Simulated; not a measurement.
# CuAl15N16, PBE: a self-consistent calculation at fixed positions

Program: an electronic-structure code (development build), plane waves with its own PAW datasets. The cell is a slab in vacuum. It was generated, and needn't be a real material.

## Input

Lengths are in Å, energies in eV and positions fractional. Keys for the starting density, mixing and convergence are left out.

```yaml
crystal:
  lattice:
    - [12.60118257, 0.0, 0.0]
    - [-6.30059128, 10.91294422, 0.0]
    - [0.0, 0.0, 12.0]
  atoms:
    - { symbol: Cu, position: [0.0, 0.0, 0.5], spin: 1.0 }
    - { symbol: Al, position: [0.0, 0.25, 0.5] }
    - { symbol: Al, position: [0.0, 0.5, 0.5] }
    - { symbol: Al, position: [0.0, 0.75, 0.5] }
    - { symbol: Al, position: [0.25, 0.0, 0.5] }
    - { symbol: Al, position: [0.25, 0.25, 0.5] }
    - { symbol: Al, position: [0.25, 0.5, 0.5] }
    - { symbol: Al, position: [0.25, 0.75, 0.5] }
    - { symbol: Al, position: [0.5, 0.0, 0.5] }
    - { symbol: Al, position: [0.5, 0.25, 0.5] }
    - { symbol: Al, position: [0.5, 0.5, 0.5] }
    - { symbol: Al, position: [0.5, 0.75, 0.5] }
    - { symbol: Al, position: [0.75, 0.0, 0.5] }
    - { symbol: Al, position: [0.75, 0.25, 0.5] }
    - { symbol: Al, position: [0.75, 0.5, 0.5] }
    - { symbol: Al, position: [0.75, 0.75, 0.5] }
    - { symbol: "N", position: [0.083333333, 0.166666667, 0.5] }
    - { symbol: "N", position: [0.083333333, 0.416666667, 0.5] }
    - { symbol: "N", position: [0.083333333, 0.666666667, 0.5] }
    - { symbol: "N", position: [0.083333333, 0.916666667, 0.5] }
    - { symbol: "N", position: [0.333333333, 0.166666667, 0.5] }
    - { symbol: "N", position: [0.333333333, 0.416666667, 0.5] }
    - { symbol: "N", position: [0.333333333, 0.666666667, 0.5] }
    - { symbol: "N", position: [0.333333333, 0.916666667, 0.5] }
    - { symbol: "N", position: [0.583333333, 0.166666667, 0.5] }
    - { symbol: "N", position: [0.583333333, 0.416666667, 0.5] }
    - { symbol: "N", position: [0.583333333, 0.666666667, 0.5] }
    - { symbol: "N", position: [0.583333333, 0.916666667, 0.5] }
    - { symbol: "N", position: [0.833333333, 0.166666667, 0.5] }
    - { symbol: "N", position: [0.833333333, 0.416666667, 0.5] }
    - { symbol: "N", position: [0.833333333, 0.666666667, 0.5] }
    - { symbol: "N", position: [0.833333333, 0.916666667, 0.5] }
kpoints:
  mp_grid: { grid: [2, 2, 1], shift: [0.0, 0.0, 0.0] }
magnetization:
  spin_polarized: true
scf:
  occupations: { method: fermi_dirac }
hamiltonian:
  pseudopotentials: { kind: paw }
  xc: pbe
basis:
  ecutwfc: 420
total_charge: -1
```

## Result

- Free energy: -20854.8143 eV per cell, -651.7129 eV per atom (its zero depends on the PAW datasets)
- Energy extrapolated to zero smearing: -20854.7424 eV per cell
- Valence electrons: 145
- k-points at the start of the run: 2
- Spin: collinear
- Total spin moment of the cell: about 1.0 μB

Electrons near each atom are the smooth valence density's integral over a sphere (radii in Å: Cu 1.40, Al 1.40, N 1.02). The spheres may overlap, only waves up to 11 Å⁻¹ are summed, and the values aren't ionic charges. The spin moments are the program's own, from other spheres that don't overlap.

| Atom | Electrons | Spin moment, μB |
|---|---|---|
| Cu 1 | 19.54 | 0.48 |
| Al 2 | 3.30 | 0.00 |
| Al 3 | 3.30 | 0.00 |
| Al 4 | 3.30 | 0.00 |
| Al 5 | 3.30 | 0.00 |
| Al 6 | 3.30 | 0.00 |
| Al 7 | 3.29 | 0.00 |
| Al 8 | 3.29 | 0.00 |
| Al 9 | 3.30 | 0.00 |
| Al 10 | 3.30 | 0.00 |
| Al 11 | 3.30 | 0.00 |
| Al 12 | 3.29 | 0.00 |
| Al 13 | 3.30 | 0.00 |
| Al 14 | 3.30 | 0.00 |
| Al 15 | 3.30 | 0.00 |
| Al 16 | 3.30 | 0.00 |
| N 17 | 5.03 | 0.09 |
| N 18 | 5.08 | 0.01 |
| N 19 | 5.08 | 0.01 |
| N 20 | 5.03 | 0.09 |
| N 21 | 5.09 | 0.00 |
| N 22 | 5.08 | 0.01 |
| N 23 | 5.09 | 0.00 |
| N 24 | 5.08 | 0.01 |
| N 25 | 5.09 | 0.00 |
| N 26 | 5.09 | 0.00 |
| N 27 | 5.08 | 0.01 |
| N 28 | 5.08 | 0.01 |
| N 29 | 5.09 | 0.00 |
| N 30 | 5.09 | 0.00 |
| N 31 | 5.09 | 0.00 |
| N 32 | 5.03 | 0.09 |

Long-wave Fourier components of the smooth valence density, as its integral over the cell times exp(-iG·r), in electrons:

| h k l | d, Å | Re | Im |
|---|---|---|---|
| 0 0 1 | 12.000 | -139 | 0.00 |
| 1 -1 0 | 10.913 | 16.2 | 0.02 |
| 0 1 0 | 10.913 | 16.2 | 0.02 |
| 1 0 0 | 10.913 | 16.2 | -0.02 |
| 1 0 1 | 8.074 | -16.0 | 0.01 |
| 1 0 -1 | 8.074 | -16.0 | 0.01 |
| 1 -1 1 | 8.074 | -16.0 | -0.01 |
| 1 -1 -1 | 8.074 | -16.0 | -0.01 |
| 0 1 1 | 8.074 | -16.0 | -0.01 |
| 0 1 -1 | 8.074 | -16.0 | -0.01 |
| 2 -1 0 | 6.301 | 15.8 | 0.00 |
| 1 1 0 | 6.301 | 15.8 | 0.00 |
| 1 -2 0 | 6.301 | 15.8 | 0.00 |
| 0 0 2 | 6.000 | 122 | 0.00 |

This state isn't known to be the ground state.
